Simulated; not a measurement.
# LiRu2In9Bi2BrO4Lu, r2SCAN: a self-consistent calculation at fixed positions

Program: an electronic-structure code (development build), plane waves with its own PAW datasets. The cell is a stack of two films. It was generated, and needn't be a real material.

## Input

Lengths are in Å, energies in eV and positions fractional. Keys for the starting density, mixing and convergence are left out.

```yaml
crystal:
  lattice:
    - [9.03529, -0.005953, -0.022677]
    - [0.002632, -3.920941, 0.018144]
    - [-0.029879, -0.05406, 11.628782]
  atoms:
    - { symbol: Li, position: [0.353754, 0.233317, 0.563379] }
    - { symbol: Ru, position: [0.859021, 0.226267, 0.354735] }
    - { symbol: Ru, position: [0.361444, 0.232271, 0.145776] }
    - { symbol: In, position: [0.851231, 0.720418, 0.200373] }
    - { symbol: In, position: [0.541199, 0.722225, 0.068983] }
    - { symbol: In, position: [0.043606, 0.725943, 0.437686] }
    - { symbol: In, position: [0.355945, 0.723489, 0.302321] }
    - { symbol: In, position: [0.667408, 0.720522, 0.437658] }
    - { symbol: In, position: [0.170196, 0.713829, 0.067054] }
    - { symbol: In, position: [0.606531, 0.217643, 0.251652] }
    - { symbol: In, position: [0.85608, 0.214966, 0.570399] }
    - { symbol: In, position: [0.111106, 0.219709, 0.252622] }
    - { symbol: Bi, position: [0.601477, 0.215126, 0.880255] }
    - { symbol: Bi, position: [0.114372, 0.214631, 0.880481] }
    - { symbol: Br, position: [0.363669, 0.705097, 0.719249] }
    - { symbol: O, position: [0.723532, 0.72264, 0.878183] }
    - { symbol: O, position: [0.722568, 0.23043, 0.714523] }
    - { symbol: O, position: [0.995389, 0.71917, 0.875242] }
    - { symbol: O, position: [0.005087, 0.211191, 0.71628] }
    - { symbol: Lu, position: [0.865512, 0.744179, 0.719019] }
kpoints:
  mp_grid: { grid: [2, 5, 2], shift: [0.0, 0.0, 0.5] }
magnetization:
  spin_polarized: false
scf:
  occupations: { method: fermi_dirac, width: 0.019 }
  lower_state_search: "off"
hamiltonian:
  pseudopotentials: { kind: paw }
  xc: r2scan
basis:
  ecutwfc: 500
```

## Result

- Free energy: -107124.7220 eV per cell, -5356.2361 eV per atom (its zero depends on the PAW datasets)
- Energy extrapolated to zero smearing: -107124.7189 eV per cell
- Valence electrons: 238
- k-points at the start of the run: 10
- Spin: not polarised

Electrons near each atom are the smooth valence density's integral over a sphere (radii in Å: Li 1.40, Ru 1.40, In 1.40, Bi 1.40, Br 1.40, O 0.95, Lu 1.40). The spheres may overlap, only waves up to 11 Å⁻¹ are summed, and the values aren't ionic charges.

| Atom | Electrons |
|---|---|
| Li 1 | 2.34 |
| Ru 2 | 15.56 |
| Ru 3 | 15.44 |
| In 4 | 11.58 |
| In 5 | 11.62 |
| In 6 | 11.56 |
| In 7 | 11.59 |
| In 8 | 11.55 |
| In 9 | 11.59 |
| In 10 | 11.77 |
| In 11 | 11.97 |
| In 12 | 11.73 |
| Bi 13 | 12.72 |
| Bi 14 | 12.78 |
| Br 15 | 6.09 |
| O 16 | 5.65 |
| O 17 | 5.74 |
| O 18 | 5.69 |
| O 19 | 5.75 |
| Lu 20 | 23.22 |

Long-wave Fourier components of the smooth valence density, as its integral over the cell times exp(-iG·r), in electrons:

| h k l | d, Å | Re | Im |
|---|---|---|---|
| 0 0 1 | 11.628 | 5.93 | -16.9 |
| 1 0 0 | 9.035 | 25.5 | 30.7 |
| 1 0 -1 | 7.152 | 2.11 | -49.3 |
| 1 0 1 | 7.117 | -46.8 | -5.16 |
| 0 0 2 | 5.814 | -42.0 | 9.91 |
| 1 0 -2 | 4.901 | 1.61 | -22.1 |
| 1 0 2 | 4.878 | -22.2 | -1.34 |
| 2 0 0 | 4.518 | -0.14 | 10.1 |
| 2 0 -1 | 4.218 | 10.5 | -30.9 |
| 2 0 1 | 4.204 | 2.08 | -28.2 |
| 0 1 0 | 3.921 | 1.32 | 6.23 |
| 0 0 3 | 3.876 | -3.81 | -9.45 |
| 0 1 1 | 3.726 | -8.83 | 2.70 |
| 0 1 -1 | 3.705 | 6.68 | -1.65 |

This state isn't known to be the ground state.
